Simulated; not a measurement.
# Ba2LaNbO6, PBEsol with spin-orbit coupling: a self-consistent calculation at fixed positions

Program: an electronic-structure code (development build), plane waves with its own PAW datasets. The cell is strained, with displaced atoms. It was generated, and needn't be a real material.

## Input

Lengths are in Å, energies in eV and positions fractional. Keys for the starting density, mixing and convergence are left out.

```yaml
crystal:
  lattice:
    - [1.766455, 3.050588, 5.064861]
    - [1.841645, -3.224861, 5.145533]
    - [3.409336, 0.022126, -5.03455]
  atoms:
    - { symbol: Ba, position: [0.256642, 0.223671, 0.726455] }
    - { symbol: Ba, position: [0.741401, 0.752642, 0.242183] }
    - { symbol: La, position: [0.991264, 0.023298, 0.010557] }
    - { symbol: Nb, position: [0.506618, 0.522968, 0.518092] }
    - { symbol: O, position: [0.283436, 0.287213, 0.357741] }
    - { symbol: O, position: [0.738239, 0.742195, 0.642921] }
    - { symbol: O, position: [0.281323, 0.74555, 0.746477] }
    - { symbol: O, position: [0.239809, 0.730927, 0.275241] }
    - { symbol: O, position: [0.709991, 0.238934, 0.258996] }
    - { symbol: O, position: [0.755521, 0.290921, 0.737505] }
kpoints:
  mp_grid: { grid: [4, 4, 4], shift: [0.0, 0.0, 0.0] }
magnetization:
  noncollinear: true
  spin_orbit: true
scf:
  occupations: { method: gaussian, width: 0.2522 }
hamiltonian:
  pseudopotentials: { kind: paw_fr }
  xc: pbesol
basis:
  ecutwfc: 420
```

## Result

- Free energy: -25777.0308 eV per cell, -2577.7031 eV per atom (its zero depends on the PAW datasets)
- Energy extrapolated to zero smearing: -25777.0308 eV per cell
- Valence electrons: 80
- k-points at the start of the run: 36
- Spin: spinor wavefunctions, with every site's spin moment under 0.01 μB

Electrons near each atom are the smooth valence density's integral over a sphere (radii in Å: Ba 1.40, La 1.40, Nb 1.40, O 0.95). The spheres may overlap, only waves up to 11 Å⁻¹ are summed, and the values aren't ionic charges.

| Atom | Electrons |
|---|---|
| Ba 1 | 7.35 |
| Ba 2 | 7.37 |
| La 3 | 8.36 |
| Nb 4 | 11.86 |
| O 5 | 5.65 |
| O 6 | 5.66 |
| O 7 | 5.67 |
| O 8 | 5.66 |
| O 9 | 5.66 |
| O 10 | 5.67 |

Long-wave Fourier components of the smooth valence density, as its integral over the cell times exp(-iG·r), in electrons:

| h k l | d, Å | Re | Im |
|---|---|---|---|
| 0 1 0 | 5.175 | -4.62 | 0.70 |
| 1 1 -1 | 5.079 | -5.10 | -0.42 |
| 1 0 0 | 5.009 | -6.52 | 0.84 |
| 0 0 1 | 4.892 | -11.7 | 0.56 |
| 0 1 -1 | 4.378 | 13.8 | -0.35 |
| 1 1 0 | 4.354 | 14.6 | -1.28 |
| 1 0 -1 | 4.351 | 13.6 | 2.00 |
| 1 2 -1 | 3.172 | 10.8 | 2.38 |
| 1 -1 0 | 3.136 | 9.45 | 0.75 |
| 2 1 -1 | 3.085 | 9.97 | 0.32 |
| 0 1 1 | 3.070 | 11.3 | -2.12 |
| 1 1 -2 | 3.038 | 5.37 | -2.24 |
| 1 0 1 | 3.009 | 11.2 | 0.42 |
| 0 2 -1 | 2.699 | 4.63 | -0.69 |

This state isn't known to be the ground state.
